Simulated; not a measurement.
# SeLa, PBE: a self-consistent calculation at fixed positions

Program: an electronic-structure code (development build), plane waves with its own PAW datasets. The cell is a known structure type with other elements put in, then strained and with its atoms displaced. It was generated, and needn't be a real material.

## Input

Lengths are in Å, energies in eV and positions fractional. Keys for the starting density, mixing and convergence are left out.

```yaml
crystal:
  lattice:
    - [-0.096243, 2.94737, 3.016629]
    - [2.869015, -0.058908, 2.979294]
    - [2.880349, 2.921369, -0.070241]
  atoms:
    - { symbol: Se, position: [0.528153, 0.456835, 0.362925] }
    - { symbol: La, position: [0.054507, 0.96079, 0.893849] }
kpoints:
  mp_grid: { grid: [5, 5, 5], shift: [0.0, 0.5, 0.5] }
magnetization:
  spin_polarized: false
scf:
  occupations: { method: fermi_dirac }
  lower_state_search: "off"
hamiltonian:
  pseudopotentials: { kind: paw }
  xc: pbe
basis:
  ecutwfc: 420
```

## Result

- Free energy: -11722.8764 eV per cell, -5861.4382 eV per atom (its zero depends on the PAW datasets)
- Energy extrapolated to zero smearing: -11722.8522 eV per cell
- Valence electrons: 27
- k-points at the start of the run: 63
- Spin: not polarised

Electrons near each atom are the smooth valence density's integral over a sphere (radii in Å: Se 1.40, La 1.40). The spheres may overlap, only waves up to 11 Å⁻¹ are summed, and the values aren't ionic charges.

| Atom | Electrons |
|---|---|
| Se 1 | 15.27 |
| La 2 | 8.31 |

Long-wave Fourier components of the smooth valence density, as its integral over the cell times exp(-iG·r), in electrons:

| h k l | d, Å | Re | Im |
|---|---|---|---|
| 1 0 0 | 3.494 | -7.01 | 0.40 |
| 0 0 1 | 3.451 | -3.82 | -5.94 |
| 0 1 0 | 3.436 | -6.62 | -1.97 |
| 1 1 1 | 3.345 | -2.71 | -6.97 |
| 1 1 0 | 3.031 | 15.0 | 0.64 |
| 1 0 1 | 2.963 | 12.1 | 8.09 |
| 0 1 1 | 2.921 | 6.88 | 12.7 |
| 1 0 -1 | 2.143 | 5.18 | -8.70 |
| 0 1 -1 | 2.131 | 8.51 | -5.35 |
| 1 -1 0 | 2.111 | 8.81 | -4.49 |
| 2 1 1 | 2.107 | 7.50 | 6.16 |
| 1 2 1 | 2.066 | 3.80 | 8.73 |
| 1 1 2 | 2.050 | -1.45 | 9.18 |
| 1 1 -1 | 1.837 | -4.37 | 4.25 |

This state isn't known to be the ground state.
